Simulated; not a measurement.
# CeZn, PBE: a self-consistent calculation at fixed positions

Program: an electronic-structure code (development build), plane waves with its own PAW datasets. The cell is a known structure type with other elements put in, then strained and with its atoms displaced. It was generated, and needn't be a real material.

## Input

Lengths are in Å, energies in eV and positions fractional. Keys for the starting density, mixing and convergence are left out.

```yaml
crystal:
  lattice:
    - [3.768125, -0.00106, 0.000643]
    - [-0.00106, 3.768219, -0.000663]
    - [0.000643, -0.000663, 3.771123]
  atoms:
    - { symbol: Ce, position: [0.983053, 0.053019, 0.030171] }
    - { symbol: Zn, position: [0.488707, 0.514154, 0.521132] }
kpoints:
  mp_grid: { grid: [5, 5, 5], shift: [0.5, 0.5, 0.0] }
magnetization:
  spin_polarized: false
scf:
  occupations: { method: fermi_dirac }
  lower_state_search: "off"
hamiltonian:
  pseudopotentials: { kind: paw }
  xc: pbe
basis:
  ecutwfc: 420
```

## Result

- Free energy: -9894.9797 eV per cell, -4947.4898 eV per atom (its zero depends on the PAW datasets)
- Energy extrapolated to zero smearing: -9894.8518 eV per cell
- Valence electrons: 24
- k-points at the start of the run: 63
- Spin: not polarised

Electrons near each atom are the smooth valence density's integral over a sphere (radii in Å: Ce 1.40, Zn 1.40). The spheres may overlap, only waves up to 11 Å⁻¹ are summed, and the values aren't ionic charges.

| Atom | Electrons |
|---|---|
| Ce 1 | 9.29 |
| Zn 2 | 11.16 |

Long-wave Fourier components of the smooth valence density, as its integral over the cell times exp(-iG·r), in electrons:

| h k l | d, Å | Re | Im |
|---|---|---|---|
| 0 0 1 | 3.771 | -3.22 | 0.07 |
| 0 1 0 | 3.768 | -3.51 | -1.23 |
| 1 0 0 | 3.768 | -3.21 | 0.00 |
| 0 1 -1 | 2.666 | 11.4 | -0.17 |
| 1 0 1 | 2.666 | 11.4 | -0.79 |
| 1 -1 0 | 2.665 | 11.0 | 2.78 |
| 0 1 1 | 2.665 | 10.8 | -3.53 |
| 1 0 -1 | 2.665 | 11.1 | 2.64 |
| 1 1 0 | 2.664 | 11.4 | -0.95 |
| 1 -1 1 | 2.177 | -4.59 | 0.37 |
| 1 -1 -1 | 2.176 | -4.66 | -0.63 |
| 1 1 -1 | 2.176 | -4.48 | -0.86 |
| 1 1 1 | 2.176 | -4.64 | 0.11 |
| 0 0 2 | 1.886 | 6.93 | -2.02 |

This state isn't known to be the ground state.
